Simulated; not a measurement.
# Y2Co4B4, r2SCAN: a self-consistent calculation at fixed positions

Program: an electronic-structure code (development build), plane waves with its own PAW datasets. The cell is disordered. It was generated, and needn't be a real material.

## Input

Lengths are in Å, energies in eV and positions fractional. Keys for the starting density, mixing and convergence are left out.

```yaml
crystal:
  lattice:
    - [5.725667, 0.833771, -0.685095]
    - [0.037677, 4.506033, -0.893335]
    - [-1.610074, -0.645862, 5.402557]
  atoms:
    - { symbol: "Y", position: [0.664519, 0.108775, 0.02765] }
    - { symbol: "Y", position: [0.22952, 0.824181, 0.07287] }
    - { symbol: Co, position: [0.256966, 0.135333, 0.572078] }
    - { symbol: Co, position: [0.771118, 0.51231, 0.821656] }
    - { symbol: Co, position: [0.389576, 0.510988, 0.458771] }
    - { symbol: Co, position: [0.710625, 0.851805, 0.550816] }
    - { symbol: B, position: [0.003423, 0.51155, 0.617052] }
    - { symbol: B, position: [0.67205, 0.654305, 0.16002] }
    - { symbol: B, position: [0.007331, 0.572114, 0.240853] }
    - { symbol: B, position: [0.011399, 0.138385, 0.754397] }
kpoints:
  mp_grid: { grid: [4, 4, 4], shift: [0.0, 0.5, 0.5] }
magnetization:
  spin_polarized: false
scf:
  occupations: { method: methfessel_paxton, width: 0.0168 }
  lower_state_search: "off"
hamiltonian:
  pseudopotentials: { kind: paw }
  xc: r2scan
basis:
  ecutwfc: 500
```

## Result

- Free energy: -28867.3669 eV per cell, -2886.7367 eV per atom (its zero depends on the PAW datasets)
- Energy extrapolated to zero smearing: -28867.3669 eV per cell
- Valence electrons: 102
- k-points at the start of the run: 32
- Spin: not polarised

Electrons near each atom are the smooth valence density's integral over a sphere (radii in Å: Y 1.40, Co 1.39, B 1.15). The spheres may overlap, only waves up to 11 Å⁻¹ are summed, and the values aren't ionic charges.

| Atom | Electrons |
|---|---|
| Y 1 | 9.10 |
| Y 2 | 9.15 |
| Co 3 | 16.80 |
| Co 4 | 17.27 |
| Co 5 | 16.72 |
| Co 6 | 17.04 |
| B 7 | 2.68 |
| B 8 | 3.01 |
| B 9 | 2.75 |
| B 10 | 2.73 |

Long-wave Fourier components of the smooth valence density, as its integral over the cell times exp(-iG·r), in electrons:

| h k l | d, Å | Re | Im |
|---|---|---|---|
| 1 0 0 | 5.313 | -11.5 | 5.55 |
| 0 0 1 | 5.012 | -21.0 | 15.8 |
| 1 0 -1 | 4.622 | 25.3 | 10.1 |
| 0 1 0 | 4.377 | -5.48 | 6.17 |
| 0 1 -1 | 3.813 | -6.16 | 2.30 |
| 1 1 -1 | 3.756 | -0.36 | 7.49 |
| 1 1 0 | 3.476 | -11.2 | -6.46 |
| 1 -1 0 | 3.288 | 16.1 | -3.91 |
| 1 0 1 | 3.106 | -2.04 | 18.4 |
| 0 1 1 | 2.945 | 2.77 | -1.81 |
| 2 0 -1 | 2.833 | 6.81 | 4.32 |
| 1 -1 -1 | 2.804 | -42.2 | -21.8 |
| 1 -1 1 | 2.697 | -18.3 | -9.36 |
| 1 0 -2 | 2.694 | -5.88 | -9.81 |

This state isn't known to be the ground state.
